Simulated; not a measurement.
# HfSi, PBE: a self-consistent calculation at fixed positions

Program: an electronic-structure code (development build), plane waves with its own PAW datasets. The cell is a known structure type with other elements put in, then strained and with its atoms displaced. It was generated, and needn't be a real material.

## Input

Lengths are in Å, energies in eV and positions fractional. Keys for the starting density, mixing and convergence are left out.

```yaml
crystal:
  lattice:
    - [0.01235, 2.408341, 2.37079]
    - [2.452093, 0.012771, 2.370369]
    - [2.502197, 2.458025, -0.037333]
  atoms:
    - { symbol: Hf, position: [0.017181, 0.000464, 0.991627] }
    - { symbol: Si, position: [0.504437, 0.514404, 0.493156] }
kpoints:
  mp_grid: { grid: [6, 6, 6], shift: [0.0, 0.5, 0.5] }
magnetization:
  spin_polarized: false
scf:
  occupations: { method: gaussian, width: 0.0564 }
  lower_state_search: "off"
hamiltonian:
  pseudopotentials: { kind: paw }
  xc: pbe
basis:
  ecutwfc: 420
```

## Result

- Free energy: -16356.8229 eV per cell, -8178.4114 eV per atom (its zero depends on the PAW datasets)
- Energy extrapolated to zero smearing: -16356.8224 eV per cell
- Valence electrons: 30
- k-points at the start of the run: 108
- Spin: not polarised

Electrons near each atom are the smooth valence density's integral over a sphere (radii in Å: Hf 1.40, Si 1.40). The spheres may overlap, only waves up to 11 Å⁻¹ are summed, and the values aren't ionic charges.

| Atom | Electrons |
|---|---|
| Hf 1 | 24.76 |
| Si 2 | 4.40 |

Long-wave Fourier components of the smooth valence density, as its integral over the cell times exp(-iG·r), in electrons:

| h k l | d, Å | Re | Im |
|---|---|---|---|
| 0 0 1 | 2.857 | 15.9 | 0.84 |
| 1 1 1 | 2.798 | 15.7 | -0.90 |
| 0 1 0 | 2.780 | 15.6 | 0.04 |
| 1 0 0 | 2.780 | 15.5 | -1.76 |
| 0 1 1 | 2.470 | 15.6 | 0.71 |
| 1 0 1 | 2.426 | 15.3 | -0.81 |
| 1 1 0 | 2.389 | 14.9 | -1.66 |
| 1 1 2 | 1.753 | 10.0 | -0.05 |
| 1 0 -1 | 1.730 | 9.70 | -1.58 |
| 0 1 -1 | 1.715 | 9.66 | -0.53 |
| 1 -1 0 | 1.709 | 9.61 | -1.03 |
| 1 2 1 | 1.704 | 9.58 | -0.57 |
| 2 1 1 | 1.690 | 9.31 | -1.57 |
| 0 1 2 | 1.502 | 8.03 | 0.80 |

This state isn't known to be the ground state.
